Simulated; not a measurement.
# Cu4Pb2O4, PBE +U: a self-consistent calculation at fixed positions

Program: an electronic-structure code (development build), plane waves with its own PAW datasets. The cell matches entry 1535315 of the Crystallography Open Database, at 1.027 times its volume per atom.

## Input

Lengths are in Å, energies in eV and positions fractional. Keys for the starting density, mixing and convergence are left out.

```yaml
crystal:
  lattice:
    - [4.14806924, 4.1818188, 0.0]
    - [4.14806924, -4.1818188, 0.0]
    - [4.10937578, 0.0, -4.46561787]
  atoms:
    - { symbol: Cu, position: [0.0, 0.0, 0.0] }
    - { symbol: Cu, position: [0.0, 0.0, 0.5] }
    - { symbol: Pb, position: [0.3725, 0.6275, 0.75] }
    - { symbol: Pb, position: [0.6275, 0.3725, 0.25] }
    - { symbol: O, position: [0.3541, 0.9875, 0.7899] }
    - { symbol: O, position: [0.0125, 0.6459, 0.7101] }
    - { symbol: O, position: [0.6459, 0.0125, 0.2101] }
    - { symbol: O, position: [0.9875, 0.3541, 0.2899] }
    - { symbol: Cu, position: [0.5, 0.0, 0.0] }
    - { symbol: Cu, position: [0.0, 0.5, 0.5] }
kpoints:
  mp_grid: { grid: [4, 4, 4], shift: [0.5, 0.5, 0.5] }
magnetization:
  spin_polarized: true
scf:
  occupations: { method: fermi_dirac }
hamiltonian:
  pseudopotentials: { kind: paw }
  xc: pbe
  hubbard:
    projectors: all-electron-ortho-atomic
    sites: [{ species: Cu, l: d, u_eff: 4.6 }]
basis:
  ecutwfc: 420
```

## Result

- Free energy: -52577.7382 eV per cell, -5257.7738 eV per atom (its zero depends on the PAW datasets)
- Energy extrapolated to zero smearing: -52577.7382 eV per cell
- Valence electrons: 128
- k-points at the start of the run: 20
- Spin: collinear, with every site's spin moment under 0.01 μB

Electrons near each atom are the smooth valence density's integral over a sphere (radii in Å: Cu 1.40, Pb 1.40, O 0.95). The spheres may overlap, only waves up to 11 Å⁻¹ are summed, and the values aren't ionic charges.

| Atom | Electrons |
|---|---|
| Cu 1 | 18.87 |
| Cu 2 | 18.87 |
| Pb 3 | 11.92 |
| Pb 4 | 11.92 |
| O 5 | 5.67 |
| O 6 | 5.67 |
| O 7 | 5.67 |
| O 8 | 5.67 |
| Cu 9 | 18.91 |
| Cu 10 | 18.91 |

Long-wave Fourier components of the smooth valence density, as the integral over the cell of the density times exp(-iG·r), in electrons:

| h k l | d, Å | Re | Im |
|---|---|---|---|
| 0 1 0 | 4.931 | 23.4 | 0.00 |
| 1 0 0 | 4.931 | 23.4 | 0.00 |
| 0 1 1 | 4.903 | 13.9 | 0.00 |
| 1 0 1 | 4.903 | -13.9 | 0.00 |
| 1 -1 0 | 4.182 | -14.4 | 0.00 |
| 1 -1 1 | 3.052 | -2.20 | 0.00 |
| 1 -1 -1 | 3.052 | 2.20 | 0.00 |
| 1 1 0 | 3.052 | 5.41 | 0.00 |
| 1 1 2 | 3.026 | 0.60 | 0.00 |
| 0 2 1 | 2.945 | 24.3 | 0.00 |
| 2 0 1 | 2.945 | -24.3 | 0.00 |
| 0 1 -1 | 2.664 | 46.9 | 0.00 |
| 1 0 -1 | 2.664 | -46.9 | 0.00 |
| 1 0 2 | 2.650 | 36.5 | 0.00 |

This state isn't known to be the ground state.
